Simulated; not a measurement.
# SnSe4Cu2Zn, PBE with spin-orbit coupling: a self-consistent calculation at fixed positions

Program: an electronic-structure code (development build), plane waves with its own PAW datasets. The cell is strained, with displaced atoms. It was generated, and needn't be a real material.

## Input

Lengths are in Å, energies in eV and positions fractional. Keys for the starting density, mixing and convergence are left out.

```yaml
crystal:
  lattice:
    - [-0.05473, 5.944798, 0.015875]
    - [5.505716, -0.05473, 0.100875]
    - [2.62496, 2.929213, -5.409183]
  atoms:
    - { symbol: Sn, position: [0.527722, 0.514217, 0.003831] }
    - { symbol: Se, position: [0.65584, 0.604116, 0.244319] }
    - { symbol: Se, position: [0.348658, 0.911632, 0.71938] }
    - { symbol: Se, position: [0.105688, 0.110559, 0.267596] }
    - { symbol: Se, position: [0.915787, 0.37579, 0.740424] }
    - { symbol: Cu, position: [0.72141, 0.239041, 0.526935], spin: 1, spin_axis: [0.39249, 0.43798, -0.80878] }
    - { symbol: Cu, position: [0.249807, 0.75993, 0.493788], spin: 1, spin_axis: [0.39249, 0.43798, -0.80878] }
    - { symbol: Zn, position: [0.005377, 0.991389, 0.007996] }
kpoints:
  mp_grid: { grid: [4, 4, 4], shift: [0.0, 0.5, 0.5] }
magnetization:
  noncollinear: true
  spin_orbit: true
scf:
  occupations: { method: fermi_dirac, width: 0.0236 }
hamiltonian:
  pseudopotentials: { kind: paw_fr }
  xc: pbe
total_charge: 1
basis:
  ecutwfc: 420
```

## Result

- Free energy: -44483.7551 eV per cell, -5560.4694 eV per atom (its zero depends on the PAW datasets)
- Energy extrapolated to zero smearing: -44483.7485 eV per cell
- Valence electrons: 127
- k-points at the start of the run: 64
- Spin: spinor wavefunctions, with every site's spin moment under 0.01 μB

Electrons near each atom are the smooth valence density's integral over a sphere (radii in Å: Sn 1.40, Se 1.40, Cu 1.40, Zn 1.40). The spheres may overlap, only waves up to 11 Å⁻¹ are summed, and the values aren't ionic charges.

| Atom | Electrons |
|---|---|
| Sn 1 | 12.31 |
| Se 2 | 15.26 |
| Se 3 | 15.11 |
| Se 4 | 15.02 |
| Se 5 | 15.07 |
| Cu 6 | 18.52 |
| Cu 7 | 18.61 |
| Zn 8 | 11.47 |

Long-wave Fourier components of the smooth valence density, as its integral over the cell times exp(-iG·r), in electrons:

| h k l | d, Å | Re | Im |
|---|---|---|---|
| 0 0 1 | 5.465 | -17.0 | 1.26 |
| 1 0 0 | 5.235 | 3.39 | -0.02 |
| 1 0 1 | 5.208 | 5.29 | 5.30 |
| 0 1 0 | 4.989 | 3.08 | -1.31 |
| 0 1 1 | 4.843 | -0.36 | 3.72 |
| 1 -1 0 | 4.077 | -12.1 | -9.94 |
| 1 1 1 | 3.999 | -13.6 | -5.86 |
| 1 -1 1 | 3.305 | 47.6 | -44.9 |
| 1 1 0 | 3.276 | 44.8 | -44.5 |
| 1 -1 -1 | 3.232 | 50.3 | 47.5 |
| 1 1 2 | 3.181 | 44.4 | 40.0 |
| 1 0 -1 | 3.115 | -0.27 | 3.99 |
| 1 0 2 | 3.098 | -2.49 | 4.46 |
| 0 1 -1 | 3.090 | -9.06 | -0.25 |

This state isn't known to be the ground state.
